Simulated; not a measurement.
# Tl4O2, PBE: a self-consistent calculation at fixed positions

Program: an electronic-structure code (development build), plane waves with its own PAW datasets. The cell matches entry 1528007 of the Crystallography Open Database, at 1.024 times its volume per atom.

## Input

Lengths are in Å, energies in eV and positions fractional. Keys for the starting density, mixing and convergence are left out.

```yaml
crystal:
  lattice:
    - [1.7717515, 1.02291942, 12.71199451]
    - [-1.7717515, 1.02291942, 12.71199451]
    - [0.0, -2.04583884, 12.71199451]
  atoms:
    - { symbol: Tl, position: [0.29, 0.29, 0.29] }
    - { symbol: Tl, position: [0.71, 0.71, 0.71] }
    - { symbol: Tl, position: [0.123, 0.123, 0.123] }
    - { symbol: Tl, position: [0.877, 0.877, 0.877] }
    - { symbol: O, position: [0.417, 0.417, 0.417] }
    - { symbol: O, position: [0.583, 0.583, 0.583] }
kpoints:
  mp_grid: { grid: [6, 6, 6], shift: [0.5, 0.5, 0.5] }
magnetization:
  spin_polarized: false
scf:
  occupations: { method: fermi_dirac }
hamiltonian:
  pseudopotentials: { kind: paw }
  xc: pbe
basis:
  ecutwfc: 420
```

## Result

- Free energy: -46909.8671 eV per cell, -7818.3112 eV per atom (its zero depends on the PAW datasets)
- Energy extrapolated to zero smearing: -46909.8635 eV per cell
- Valence electrons: 64
- k-points at the start of the run: 28
- Spin: not polarised

Electrons near each atom are the smooth valence density's integral over a sphere (radii in Å: Tl 1.40, O 0.95). The spheres may overlap, only waves up to 11 Å⁻¹ are summed, and the values aren't ionic charges.

| Atom | Electrons |
|---|---|
| Tl 1 | 11.20 |
| Tl 2 | 11.20 |
| Tl 3 | 11.21 |
| Tl 4 | 11.21 |
| O 5 | 5.51 |
| O 6 | 5.51 |

Long-wave Fourier components of the smooth valence density, as its integral over the cell times exp(-iG·r), in electrons:

| h k l | d, Å | Re | Im |
|---|---|---|---|
| 1 1 1 | 12.712 | 0.04 | 0.00 |
| 2 2 2 | 6.356 | -14.3 | 0.00 |
| 3 3 3 | 4.237 | 0.42 | 0.00 |
| 4 4 4 | 3.178 | -19.7 | 0.00 |
| 0 1 0 | 3.059 | -1.35 | 0.00 |
| 1 0 0 | 3.059 | -1.35 | 0.00 |
| 0 0 1 | 3.059 | -1.35 | 0.00 |
| 0 1 1 | 3.030 | -7.38 | 0.00 |
| 1 1 0 | 3.030 | -7.38 | 0.00 |
| 1 0 1 | 3.030 | -7.38 | 0.00 |
| 1 2 1 | 2.921 | -10.7 | 0.00 |
| 2 1 1 | 2.921 | -10.7 | 0.00 |
| 1 1 2 | 2.921 | -10.7 | 0.00 |
| 1 2 2 | 2.847 | -14.8 | 0.00 |

This state isn't known to be the ground state.
